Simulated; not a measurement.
# O6Ba2MoMn, PBE +U: a self-consistent calculation at fixed positions

Program: an electronic-structure code (development build), plane waves with its own PAW datasets. The cell is strained, with displaced atoms. It was generated, and needn't be a real material.

## Input

Lengths are in Å, energies in eV and positions fractional. Keys for the starting density, mixing and convergence are left out.

```yaml
crystal:
  lattice:
    - [-0.075169, 4.127213, 4.086664]
    - [3.996837, -0.097081, 4.108576]
    - [3.931125, 4.083413, -0.031369]
  atoms:
    - { symbol: O, position: [0.742589, 0.271938, 0.274646] }
    - { symbol: O, position: [0.299455, 0.740749, 0.242225] }
    - { symbol: O, position: [0.290346, 0.751319, 0.716261] }
    - { symbol: O, position: [0.758616, 0.257315, 0.760114] }
    - { symbol: O, position: [0.292019, 0.263318, 0.706678] }
    - { symbol: O, position: [0.721584, 0.753716, 0.249195] }
    - { symbol: Ba, position: [0.268297, 0.256732, 0.237922] }
    - { symbol: Ba, position: [0.772682, 0.724249, 0.732131] }
    - { symbol: Mo, position: [0.489816, 0.470338, 0.537162] }
    - { symbol: Mn, position: [0.017602, 0.968603, 0.998389] }
kpoints:
  mp_grid: { grid: [4, 4, 4], shift: [0.5, 0.5, 0.5] }
magnetization:
  spin_polarized: true
scf:
  occupations: { method: methfessel_paxton, width: 0.1588 }
hamiltonian:
  pseudopotentials: { kind: paw }
  xc: pbe
  hubbard:
    projectors: all-electron-ortho-atomic
    sites:
      - { species: Mn, l: d, u_eff: 5.7 }
      - { species: Mo, l: d, u_eff: 3.88 }
basis:
  ecutwfc: 420
```

## Result

- Free energy: -24159.6971 eV per cell, -2415.9697 eV per atom (its zero depends on the PAW datasets)
- Energy extrapolated to zero smearing: -24159.6971 eV per cell
- Valence electrons: 85
- k-points at the start of the run: 32
- Spin: collinear
- Total spin moment of the cell: about 5.0 μB

Electrons near each atom are the smooth valence density's integral over a sphere (radii in Å: O 0.95, Ba 1.40, Mo 1.40, Mn 1.40). The spheres may overlap, only waves up to 11 Å⁻¹ are summed, and the values aren't ionic charges. The spin moments are the program's own, from other spheres that don't overlap.

| Atom | Electrons | Spin moment, μB |
|---|---|---|
| O 1 | 5.72 | 0.01 |
| O 2 | 5.67 | 0.01 |
| O 3 | 5.77 | 0.00 |
| O 4 | 5.69 | 0.01 |
| O 5 | 5.90 | 0.01 |
| O 6 | 5.67 | 0.03 |
| Ba 7 | 7.41 | 0.00 |
| Ba 8 | 7.41 | 0.00 |
| Mo 9 | 14.09 | 0.07 |
| Mn 10 | 14.26 | 4.04 |

Long-wave Fourier components of the smooth valence density, as its integral over the cell times exp(-iG·r), in electrons:

| h k l | d, Å | Re | Im |
|---|---|---|---|
| 0 1 0 | 4.791 | -0.86 | 0.72 |
| 1 0 0 | 4.758 | -3.18 | -1.35 |
| 0 0 1 | 4.689 | -0.61 | 2.01 |
| 1 1 1 | 4.642 | 0.84 | 1.35 |
| 1 0 1 | 4.152 | 21.0 | -0.24 |
| 1 1 0 | 4.113 | 20.9 | 1.47 |
| 0 1 1 | 4.000 | 21.3 | 1.70 |
| 0 1 -1 | 2.941 | 14.5 | 5.37 |
| 1 -1 0 | 2.932 | 14.8 | -3.20 |
| 2 1 1 | 2.903 | 15.7 | 0.73 |
| 1 0 -1 | 2.871 | 15.1 | 0.57 |
| 1 2 1 | 2.864 | 14.2 | 5.35 |
| 1 1 2 | 2.832 | 14.5 | 4.51 |
| 1 -1 1 | 2.526 | 4.68 | -0.70 |

This state isn't known to be the ground state.
